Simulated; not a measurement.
# Au, r2SCAN: a self-consistent calculation at fixed positions

Program: an electronic-structure code (development build), plane waves with its own PAW datasets. The system is an isolated atom, molecule or cluster in a periodic box.

## Input

Lengths are in Å, energies in eV and positions fractional. Keys for the starting density, mixing and convergence are left out.

```yaml
crystal:
  lattice:
    - [9.152693, 0.0, 0.0]
    - [0.0, 9.78307, 0.0]
    - [0.0, 0.0, 9.791915]
  atoms:
    - { symbol: Au, position: [0.5, 0.5, 0.5], spin: 1.0 }
kpoints:
  mp_grid: { grid: [1, 1, 1], shift: [0.0, 0.0, 0.0] }
magnetization:
  spin_polarized: true
scf:
  occupations: { method: fermi_dirac, width: 0.0124 }
hamiltonian:
  pseudopotentials: { kind: paw }
  xc: r2scan
basis:
  ecutwfc: 500
```

## Result

- Free energy: -13160.0856 eV per cell, -13160.0856 eV per atom (its zero depends on the PAW datasets)
- Energy extrapolated to zero smearing: -13160.0856 eV per cell
- Valence electrons: 19
- k-points at the start of the run: 1
- Spin: collinear
- Total spin moment of the cell: about -1.0 μB

Electrons near each atom are the smooth valence density's integral over a sphere (radii in Å: Au 1.40). The spheres may overlap, only waves up to 11 Å⁻¹ are summed, and the values aren't ionic charges. The spin moments are the program's own, from other spheres that don't overlap.

| Atom | Electrons | Spin moment, μB |
|---|---|---|
| Au 1 | 17.59 | -1.00 |

Long-wave Fourier components of the smooth valence density, as its integral over the cell times exp(-iG·r), in electrons:

| h k l | d, Å | Re | Im |
|---|---|---|---|
| 0 0 1 | 9.792 | -18.1 | 0.00 |
| 0 1 0 | 9.783 | -18.1 | 0.00 |
| 1 0 0 | 9.153 | -17.9 | 0.00 |
| 0 1 1 | 6.921 | 17.2 | 0.00 |
| 0 1 -1 | 6.921 | 17.2 | 0.00 |
| 1 0 1 | 6.686 | 17.1 | 0.00 |
| 1 0 -1 | 6.686 | 17.1 | 0.00 |
| 1 1 0 | 6.684 | 17.1 | 0.00 |
| 1 -1 0 | 6.684 | 17.1 | 0.00 |
| 1 1 1 | 5.520 | -16.3 | 0.00 |
| 1 1 -1 | 5.520 | -16.3 | 0.00 |
| 1 -1 1 | 5.520 | -16.3 | 0.00 |
| 1 -1 -1 | 5.520 | -16.3 | 0.00 |
| 0 0 2 | 4.896 | 15.7 | 0.00 |

This state isn't known to be the ground state.
